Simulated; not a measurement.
# Cl2Al, LDA: a self-consistent calculation at fixed positions

Program: an electronic-structure code (development build), plane waves with its own PAW datasets. The cell is a known structure type with other elements put in, then strained and with its atoms displaced. It was generated, and needn't be a real material.

## Input

Lengths are in Å, energies in eV and positions fractional. Keys for the starting density, mixing and convergence are left out.

```yaml
crystal:
  lattice:
    - [1.771375, 3.108716, 0.041961]
    - [-1.837698, 3.147008, 0.02005]
    - [0.057843, -2.026846, 5.685968]
  atoms:
    - { symbol: Cl, position: [0.31186, 0.303096, 0.840803] }
    - { symbol: Cl, position: [0.702906, 0.697839, 0.188405] }
    - { symbol: Al, position: [0.963306, 0.033628, 0.977618] }
kpoints:
  mp_grid: { grid: [6, 6, 3], shift: [0.5, 0.5, 0.0] }
magnetization:
  spin_polarized: false
scf:
  occupations: { method: fermi_dirac, width: 0.0236 }
  lower_state_search: "off"
hamiltonian:
  pseudopotentials: { kind: paw }
  xc: lda
basis:
  ecutwfc: 420
```

## Result

- Free energy: -2601.9933 eV per cell, -867.3311 eV per atom (its zero depends on the PAW datasets)
- Energy extrapolated to zero smearing: -2601.9892 eV per cell
- Valence electrons: 17
- k-points at the start of the run: 54
- Spin: not polarised

Electrons near each atom are the smooth valence density's integral over a sphere (radii in Å: Cl 1.28, Al 1.40). The spheres may overlap, only waves up to 11 Å⁻¹ are summed, and the values aren't ionic charges.

| Atom | Electrons |
|---|---|
| Cl 1 | 6.51 |
| Cl 2 | 6.36 |
| Al 3 | 2.85 |

Long-wave Fourier components of the smooth valence density, as its integral over the cell times exp(-iG·r), in electrons:

| h k l | d, Å | Re | Im |
|---|---|---|---|
| 0 0 1 | 5.705 | 7.07 | -0.27 |
| 0 1 0 | 3.102 | -1.85 | -0.07 |
| 1 1 -1 | 3.065 | 1.92 | 0.01 |
| 1 0 0 | 3.058 | -1.93 | 0.24 |
| 0 1 -1 | 2.961 | -6.30 | -0.79 |
| 1 1 0 | 2.956 | -4.88 | 0.28 |
| 1 0 -1 | 2.893 | -6.15 | -0.21 |
| 0 0 2 | 2.853 | -3.15 | 0.81 |
| 0 1 1 | 2.538 | 3.80 | -0.31 |
| 1 0 1 | 2.534 | 3.69 | -0.43 |
| 1 1 -2 | 2.501 | 5.12 | 0.59 |
| 1 1 1 | 2.333 | -3.99 | 0.58 |
| 0 1 -2 | 2.321 | -2.47 | -0.54 |
| 1 0 -2 | 2.273 | -2.36 | -0.30 |

This state isn't known to be the ground state.
